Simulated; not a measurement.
# TlTiF4, BLYP: a self-consistent calculation at fixed positions

Program: an electronic-structure code (development build), plane waves with its own PAW datasets. The cell is a known structure type with other elements put in, at an estimated volume. It was generated, and needn't be a real material.

## Input

Lengths are in Å, energies in eV and positions fractional. Keys for the starting density, mixing and convergence are left out.

```yaml
crystal:
  lattice:
    - [3.58223867, 0.0, 0.0]
    - [0.0, 3.58223867, 0.0]
    - [0.0, 0.0, 6.32101394]
  atoms:
    - { symbol: Tl, position: [0.0, 0.0, 0.0] }
    - { symbol: Ti, position: [0.5, 0.5, 0.5] }
    - { symbol: F, position: [0.5, 0.0, 0.5] }
    - { symbol: F, position: [0.0, 0.5, 0.5] }
    - { symbol: F, position: [0.5, 0.5, 0.215] }
    - { symbol: F, position: [0.5, 0.5, 0.785] }
kpoints:
  mp_grid: { grid: [5, 5, 3], shift: [0.5, 0.5, 0.5] }
magnetization:
  spin_polarized: false
scf:
  occupations: { method: fermi_dirac, width: 0.0186 }
  lower_state_search: "off"
hamiltonian:
  pseudopotentials: { kind: paw }
  xc: blyp
basis:
  ecutwfc: 420
```

## Result

- Free energy: -17225.3867 eV per cell, -2870.8978 eV per atom (its zero depends on the PAW datasets)
- Energy extrapolated to zero smearing: -17225.3804 eV per cell
- Valence electrons: 53
- k-points at the start of the run: 12
- Spin: not polarised

Electrons near each atom are the smooth valence density's integral over a sphere (radii in Å: Tl 1.40, Ti 1.40, F 0.96). The spheres may overlap, only waves up to 11 Å⁻¹ are summed, and the values aren't ionic charges.

| Atom | Electrons |
|---|---|
| Tl 1 | 11.16 |
| Ti 2 | 13.72 |
| F 3 | 6.89 |
| F 4 | 6.89 |
| F 5 | 6.77 |
| F 6 | 6.77 |

Long-wave Fourier components of the smooth valence density, as its integral over the cell times exp(-iG·r), in electrons:

| h k l | d, Å | Re | Im |
|---|---|---|---|
| 0 0 1 | 6.321 | -9.68 | 0.00 |
| 0 1 0 | 3.582 | -11.9 | 0.00 |
| 1 0 0 | 3.582 | -11.9 | 0.00 |
| 0 0 2 | 3.160 | 15.9 | 0.00 |
| 0 1 1 | 3.117 | 12.2 | 0.00 |
| 0 1 -1 | 3.117 | 12.2 | 0.00 |
| 1 0 1 | 3.117 | 12.2 | 0.00 |
| 1 0 -1 | 3.117 | 12.2 | 0.00 |
| 1 1 0 | 2.533 | 12.0 | 0.00 |
| 1 -1 0 | 2.533 | 12.0 | 0.00 |
| 0 1 2 | 2.370 | 7.78 | 0.00 |
| 0 1 -2 | 2.370 | 7.78 | 0.00 |
| 1 0 2 | 2.370 | 7.78 | 0.00 |
| 1 0 -2 | 2.370 | 7.78 | 0.00 |

This state isn't known to be the ground state.
